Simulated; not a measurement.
# ZrAs, r2SCAN: a self-consistent calculation at fixed positions

Program: an electronic-structure code (development build), plane waves with its own PAW datasets. The cell is a known structure type with other elements put in, then strained and with its atoms displaced. It was generated, and needn't be a real material.

## Input

Lengths are in Å, energies in eV and positions fractional. Keys for the starting density, mixing and convergence are left out.

```yaml
crystal:
  lattice:
    - [-0.016773, 2.751172, 2.698106]
    - [2.712583, 0.00829, 2.673042]
    - [2.70472, 2.718246, 0.016153]
  atoms:
    - { symbol: Zr, position: [0.001439, 0.025844, 0.990044] }
    - { symbol: As, position: [0.507852, 0.495608, 0.508065] }
kpoints:
  mp_grid: { grid: [6, 6, 6], shift: [0.0, 0.5, 0.0] }
magnetization:
  spin_polarized: false
scf:
  occupations: { method: fermi_dirac }
  lower_state_search: "off"
hamiltonian:
  pseudopotentials: { kind: paw }
  xc: r2scan
basis:
  ecutwfc: 500
```

## Result

- Free energy: -9062.1222 eV per cell, -4531.0611 eV per atom (its zero depends on the PAW datasets)
- Energy extrapolated to zero smearing: -9062.1113 eV per cell
- Valence electrons: 27
- k-points at the start of the run: 108
- Spin: not polarised

Electrons near each atom are the smooth valence density's integral over a sphere (radii in Å: Zr 1.40, As 1.40). The spheres may overlap, only waves up to 11 Å⁻¹ are summed, and the values aren't ionic charges.

| Atom | Electrons |
|---|---|
| Zr 1 | 10.06 |
| As 2 | 14.52 |

Long-wave Fourier components of the smooth valence density, as its integral over the cell times exp(-iG·r), in electrons:

| h k l | d, Å | Re | Im |
|---|---|---|---|
| 1 0 0 | 3.156 | -4.24 | 0.47 |
| 1 1 1 | 3.130 | -4.26 | 0.08 |
| 0 1 0 | 3.117 | -4.33 | -1.30 |
| 0 0 1 | 3.105 | -4.25 | 0.92 |
| 1 0 1 | 2.730 | 14.6 | -0.66 |
| 0 1 1 | 2.717 | 14.6 | -0.74 |
| 1 1 0 | 2.677 | 14.3 | -1.07 |
| 1 -1 0 | 1.935 | 9.78 | -0.09 |
| 2 1 1 | 1.926 | 9.68 | -1.17 |
| 1 1 2 | 1.917 | 9.65 | -0.97 |
| 1 0 -1 | 1.910 | 9.63 | -0.19 |
| 1 2 1 | 1.904 | 9.48 | -1.05 |
| 0 1 -1 | 1.897 | 9.46 | -0.09 |
| 2 0 1 | 1.654 | -3.64 | 0.93 |

This state isn't known to be the ground state.
